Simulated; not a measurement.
# Si2CeAg2, PBE: a self-consistent calculation at fixed positions

Program: an electronic-structure code (development build), plane waves with its own PAW datasets. The cell is strained, with displaced atoms. It was generated, and needn't be a real material.

## Input

Lengths are in Å, energies in eV and positions fractional. Keys for the starting density, mixing and convergence are left out.

```yaml
crystal:
  lattice:
    - [0.06869, 4.405168, -0.015524]
    - [4.368482, 0.06869, 0.027235]
    - [2.184469, 2.256375, -5.453363]
  atoms:
    - { symbol: Si, position: [0.369688, 0.349158, 0.241026] }
    - { symbol: Si, position: [0.628171, 0.623811, 0.735892] }
    - { symbol: Ce, position: [0.06021, 0.006804, 0.987656] }
    - { symbol: Ag, position: [0.725108, 0.219465, 0.494795] }
    - { symbol: Ag, position: [0.233883, 0.754097, 0.503325] }
kpoints:
  mp_grid: { grid: [5, 5, 4], shift: [0.0, 0.0, 0.5] }
magnetization:
  spin_polarized: true
scf:
  occupations: { method: gaussian, width: 0.0311 }
hamiltonian:
  pseudopotentials: { kind: paw }
  xc: pbe
basis:
  ecutwfc: 420
```

## Result

- Free energy: -23029.5632 eV per cell, -4605.9126 eV per atom (its zero depends on the PAW datasets)
- Energy extrapolated to zero smearing: -23029.5621 eV per cell
- Valence electrons: 58
- k-points at the start of the run: 50
- Spin: collinear
- Total spin moment of the cell: about 0.9 μB

Electrons near each atom are the smooth valence density's integral over a sphere (radii in Å: Si 1.40, Ce 1.40, Ag 1.40). The spheres may overlap, only waves up to 11 Å⁻¹ are summed, and the values aren't ionic charges. The spin moments are the program's own, from other spheres that don't overlap.

| Atom | Electrons | Spin moment, μB |
|---|---|---|
| Si 1 | 3.26 | 0.00 |
| Si 2 | 3.33 | 0.00 |
| Ce 3 | 9.24 | 0.85 |
| Ag 4 | 18.25 | 0.00 |
| Ag 5 | 18.25 | 0.00 |

Long-wave Fourier components of the smooth valence density, as the integral over the cell of the density times exp(-iG·r), in electrons:

| h k l | d, Å | Re | Im |
|---|---|---|---|
| 0 0 1 | 5.459 | -24.6 | 0.47 |
| 1 0 1 | 4.094 | 5.25 | -2.09 |
| 1 0 0 | 4.073 | 2.71 | -2.70 |
| 0 1 0 | 4.072 | 7.44 | -0.26 |
| 0 1 1 | 4.037 | -0.24 | -0.60 |
| 1 1 1 | 3.150 | -18.2 | -6.85 |
| 1 -1 0 | 3.053 | -18.9 | -2.88 |
| 1 0 2 | 2.815 | 3.24 | -1.00 |
| 0 1 -1 | 2.813 | 3.39 | -0.63 |
| 1 0 -1 | 2.795 | 4.83 | -1.86 |
| 0 1 2 | 2.778 | 8.82 | 1.05 |
| 1 1 0 | 2.733 | 26.0 | 3.31 |
| 0 0 2 | 2.729 | 25.5 | 0.62 |
| 1 1 2 | 2.724 | 26.1 | 4.14 |

This state isn't known to be the ground state. An open f shell has many self-consistent states, and a run often ends in a higher one.
